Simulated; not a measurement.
# Ge4Ca2Be4, PBE: a self-consistent calculation at fixed positions

Program: an electronic-structure code (development build), plane waves with its own PAW datasets. The cell is strained, with displaced atoms. It was generated, and needn't be a real material.

## Input

Lengths are in Å, energies in eV and positions fractional. Keys for the starting density, mixing and convergence are left out.

```yaml
crystal:
  lattice:
    - [4.024008, 0.033757, -0.015699]
    - [0.033757, 3.975438, -0.065901]
    - [-0.03874, -0.162622, 9.806429]
  atoms:
    - { symbol: Ge, position: [0.271832, 0.248251, 0.373897] }
    - { symbol: Ge, position: [0.70209, 0.762955, 0.653166] }
    - { symbol: Ca, position: [0.278548, 0.273385, 0.765602] }
    - { symbol: Ca, position: [0.801176, 0.732374, 0.277348] }
    - { symbol: Be, position: [0.33062, 0.194116, 0.075342] }
    - { symbol: Be, position: [0.643034, 0.710697, 0.913312] }
    - { symbol: Ge, position: [0.803317, 0.274201, 0.013207] }
    - { symbol: Ge, position: [0.274295, 0.701258, 0.019455] }
    - { symbol: Be, position: [0.789742, 0.25852, 0.472218] }
    - { symbol: Be, position: [0.268759, 0.745263, 0.472229] }
kpoints:
  mp_grid: { grid: [5, 5, 2], shift: [0.0, 0.0, 0.0] }
magnetization:
  spin_polarized: false
scf:
  occupations: { method: fermi_dirac }
  lower_state_search: "off"
hamiltonian:
  pseudopotentials: { kind: paw }
  xc: pbe
basis:
  ecutwfc: 420
```

## Result

- Free energy: -21182.5233 eV per cell, -2118.2523 eV per atom (its zero depends on the PAW datasets)
- Energy extrapolated to zero smearing: -21182.4811 eV per cell
- Valence electrons: 84
- k-points at the start of the run: 26
- Spin: not polarised

Electrons near each atom are the smooth valence density's integral over a sphere (radii in Å: Ge 1.40, Ca 1.40, Be 1.31). The spheres may overlap, only waves up to 11 Å⁻¹ are summed, and the values aren't ionic charges.

| Atom | Electrons |
|---|---|
| Ge 1 | 13.31 |
| Ge 2 | 12.89 |
| Ca 3 | 8.56 |
| Ca 4 | 8.61 |
| Be 5 | 2.65 |
| Be 6 | 2.65 |
| Ge 7 | 13.41 |
| Ge 8 | 13.59 |
| Be 9 | 1.90 |
| Be 10 | 1.97 |

Long-wave Fourier components of the smooth valence density, as its integral over the cell times exp(-iG·r), in electrons:

| h k l | d, Å | Re | Im |
|---|---|---|---|
| 0 0 1 | 9.802 | 8.51 | -1.70 |
| 0 0 2 | 4.901 | 7.95 | 0.96 |
| 1 0 0 | 4.024 | -3.01 | -1.32 |
| 0 1 0 | 3.973 | -5.78 | -0.40 |
| 1 0 -1 | 3.732 | 7.96 | 4.47 |
| 0 1 -1 | 3.725 | -1.13 | -1.39 |
| 1 0 1 | 3.712 | -1.50 | -5.63 |
| 0 1 1 | 3.641 | -9.37 | -0.09 |
| 0 0 3 | 3.267 | 36.7 | -11.8 |
| 0 1 -2 | 3.138 | -21.2 | -3.15 |
| 1 0 -2 | 3.121 | -14.5 | -4.71 |
| 1 0 2 | 3.099 | 17.9 | -1.57 |
| 0 1 2 | 3.038 | 14.6 | -4.04 |
| 1 1 0 | 2.851 | -10.9 | -1.61 |

This state isn't known to be the ground state.
